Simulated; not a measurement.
# FeO3La, r2SCAN: a self-consistent calculation at fixed positions

Program: an electronic-structure code (development build), plane waves with its own PAW datasets. The cell is a known structure type with other elements put in, at an estimated volume. It was generated, and needn't be a real material.

## Input

Lengths are in Å, energies in eV and positions fractional. Keys for the starting density, mixing and convergence are left out.

```yaml
crystal:
  lattice:
    - [4.12684372, 0.0, 0.0]
    - [0.0, 4.12684372, 0.0]
    - [0.0, 0.0, 4.12684372]
  atoms:
    - { symbol: Fe, position: [0.0, 0.0, 0.0], spin: 4.0 }
    - { symbol: O, position: [0.5, 0.0, 0.0] }
    - { symbol: O, position: [0.0, 0.5, 0.0] }
    - { symbol: O, position: [0.0, 0.0, 0.5] }
    - { symbol: La, position: [0.5, 0.5, 0.5] }
kpoints:
  mp_grid: { grid: [4, 4, 4], shift: [0.5, 0.5, 0.5] }
magnetization:
  spin_polarized: true
scf:
  occupations: { method: fermi_dirac }
hamiltonian:
  pseudopotentials: { kind: paw }
  xc: r2scan
basis:
  ecutwfc: 500
```

## Result

- Free energy: -12461.0359 eV per cell, -2492.2072 eV per atom (its zero depends on the PAW datasets)
- Energy extrapolated to zero smearing: -12461.0283 eV per cell
- Valence electrons: 45
- k-points at the start of the run: 4
- Spin: collinear
- Total spin moment of the cell: about 5.0 μB

Electrons near each atom are the smooth valence density's integral over a sphere (radii in Å: Fe 1.40, O 0.95, La 1.40). The spheres may overlap, only waves up to 11 Å⁻¹ are summed, and the values aren't ionic charges. The spin moments are the program's own, from other spheres that don't overlap.

| Atom | Electrons | Spin moment, μB |
|---|---|---|
| Fe 1 | 15.53 | 3.98 |
| O 2 | 5.65 | 0.24 |
| O 3 | 5.65 | 0.24 |
| O 4 | 5.65 | 0.24 |
| La 5 | 7.92 | -0.01 |

Long-wave Fourier components of the smooth valence density, as the integral over the cell of the density times exp(-iG·r), in electrons:

| h k l | d, Å | Re | Im |
|---|---|---|---|
| 0 0 1 | 4.127 | 12.2 | 0.00 |
| 0 1 0 | 4.127 | 12.2 | 0.00 |
| 1 0 0 | 4.127 | 12.2 | 0.00 |
| 0 1 1 | 2.918 | 10.3 | 0.00 |
| 0 1 -1 | 2.918 | 10.3 | 0.00 |
| 1 0 1 | 2.918 | 10.3 | 0.00 |
| 1 0 -1 | 2.918 | 10.3 | 0.00 |
| 1 1 0 | 2.918 | 10.3 | 0.00 |
| 1 -1 0 | 2.918 | 10.3 | 0.00 |
| 1 1 1 | 2.383 | -4.08 | 0.00 |
| 1 1 -1 | 2.383 | -4.08 | 0.00 |
| 1 -1 1 | 2.383 | -4.08 | 0.00 |
| 1 -1 -1 | 2.383 | -4.08 | 0.00 |
| 0 0 2 | 2.063 | 19.6 | 0.00 |

This state isn't known to be the ground state.
